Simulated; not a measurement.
# Se16Cu4V4K8, a composed functional: a self-consistent calculation at fixed positions

Program: an electronic-structure code (development build), plane waves with its own PAW datasets. The cell is a slab in vacuum. It was generated, and needn't be a real material.

## Input

Lengths are in Å, energies in eV and positions fractional. Keys for the starting density, mixing and convergence are left out.

```yaml
crystal:
  lattice:
    - [7.281823, 0.0, 0.0]
    - [1.066133, -11.48013, 0.0]
    - [0.0, 0.0, 16.798461]
  atoms:
    - { symbol: Se, position: [0.997213, 0.115094, 0.073169] }
    - { symbol: Se, position: [0.67899, 0.032599, 0.364389] }
    - { symbol: Se, position: [0.158946, 0.062276, 0.259544] }
    - { symbol: Se, position: [0.851074, 0.983028, 0.552816] }
    - { symbol: Se, position: [0.253411, 0.322907, 0.154283] }
    - { symbol: Se, position: [0.947385, 0.232495, 0.449458] }
    - { symbol: Se, position: [0.806328, 0.294143, 0.239223] }
    - { symbol: Se, position: [0.519684, 0.212024, 0.53469] }
    - { symbol: Se, position: [0.700267, 0.800751, 0.222275] }
    - { symbol: Se, position: [0.398173, 0.718979, 0.511005] }
    - { symbol: Se, position: [0.557937, 0.851251, 0.031381] }
    - { symbol: Se, position: [0.218245, 0.769669, 0.326285] }
    - { symbol: Se, position: [0.421113, 0.594365, 0.130726] }
    - { symbol: Se, position: [0.122884, 0.514826, 0.420632] }
    - { symbol: Se, position: [0.872551, 0.626542, 0.053776] }
    - { symbol: Se, position: [0.578632, 0.540623, 0.342712] }
    - { symbol: Cu, position: [0.216979, 0.237331, 0.033583] }
    - { symbol: Cu, position: [0.895509, 0.157295, 0.334732] }
    - { symbol: Cu, position: [0.486108, 0.677431, 0.252772] }
    - { symbol: Cu, position: [0.173133, 0.596846, 0.549831] }
    - { symbol: V, position: [0.050843, 0.201784, 0.183111] }
    - { symbol: V, position: [0.749165, 0.115355, 0.473456] }
    - { symbol: V, position: [0.637284, 0.72216, 0.113318] }
    - { symbol: V, position: [0.324638, 0.633422, 0.399602] }
    - { symbol: K, position: [0.58672, 0.064316, 0.1594] }
    - { symbol: K, position: [0.288666, 0.974324, 0.449836] }
    - { symbol: K, position: [0.688553, 0.376052, 0.056893] }
    - { symbol: K, position: [0.373381, 0.28126, 0.346218] }
    - { symbol: K, position: [0.118889, 0.849933, 0.129019] }
    - { symbol: K, position: [0.80765, 0.773644, 0.416975] }
    - { symbol: K, position: [0.00691, 0.539087, 0.237917] }
    - { symbol: K, position: [0.701912, 0.467877, 0.526532] }
kpoints:
  mp_grid: { grid: [3, 2, 1], shift: [0.0, 0.5, 0.0] }
magnetization:
  spin_polarized: false
scf:
  occupations: { method: gaussian, width: 0.1592 }
  lower_state_search: "off"
hamiltonian:
  pseudopotentials: { kind: paw }
  xc: { exchange: r2scan, correlation: pbesol }
basis:
  ecutwfc: 500
```

## Result

- Free energy: -138362.0896 eV per cell, -4323.8153 eV per atom (its zero depends on the PAW datasets)
- Energy extrapolated to zero smearing: -138362.0663 eV per cell
- Valence electrons: 456
- k-points at the start of the run: 3
- Spin: not polarised

Electrons near each atom are the smooth valence density's integral over a sphere (radii in Å: Se 1.40, Cu 1.40, V 1.40, K 1.40). The spheres may overlap, only waves up to 11 Å⁻¹ are summed, and the values aren't ionic charges.

| Atom | Electrons |
|---|---|
| Se 1 | 15.32 |
| Se 2 | 15.40 |
| Se 3 | 15.29 |
| Se 4 | 15.23 |
| Se 5 | 15.31 |
| Se 6 | 15.50 |
| Se 7 | 15.30 |
| Se 8 | 15.19 |
| Se 9 | 15.45 |
| Se 10 | 15.27 |
| Se 11 | 15.30 |
| Se 12 | 15.37 |
| Se 13 | 15.23 |
| Se 14 | 15.33 |
| Se 15 | 15.18 |
| Se 16 | 15.29 |
| Cu 17 | 18.40 |
| Cu 18 | 19.10 |
| Cu 19 | 19.01 |
| Cu 20 | 18.29 |
| V 21 | 13.15 |
| V 22 | 13.38 |
| V 23 | 13.25 |
| V 24 | 13.19 |
| K 25 | 7.82 |
| K 26 | 7.84 |
| K 27 | 7.82 |
| K 28 | 7.81 |
| K 29 | 7.81 |
| K 30 | 7.82 |
| K 31 | 7.84 |
| K 32 | 7.80 |

Long-wave Fourier components of the smooth valence density, as its integral over the cell times exp(-iG·r), in electrons:

| h k l | d, Å | Re | Im |
|---|---|---|---|
| 0 0 1 | 16.799 | -61.6 | -230 |
| 0 1 0 | 11.480 | -0.90 | 0.18 |
| 0 1 1 | 9.478 | -0.33 | -0.03 |
| 0 1 -1 | 9.478 | -0.08 | -3.60 |
| 0 0 2 | 8.399 | 51.6 | -29.2 |
| 1 0 0 | 7.251 | 0.19 | 5.18 |
| 0 1 2 | 6.779 | 2.50 | 0.54 |
| 0 1 -2 | 6.779 | -2.72 | -10.9 |
| 1 0 1 | 6.657 | 2.98 | -2.96 |
| 1 0 -1 | 6.657 | -3.41 | -2.61 |
| 1 1 0 | 6.404 | 37.9 | -29.0 |
| 1 1 1 | 5.984 | -126 | -85.5 |
| 1 1 -1 | 5.984 | -22.0 | -40.0 |
| 1 -1 0 | 5.889 | 16.2 | 110 |

This state isn't known to be the ground state.
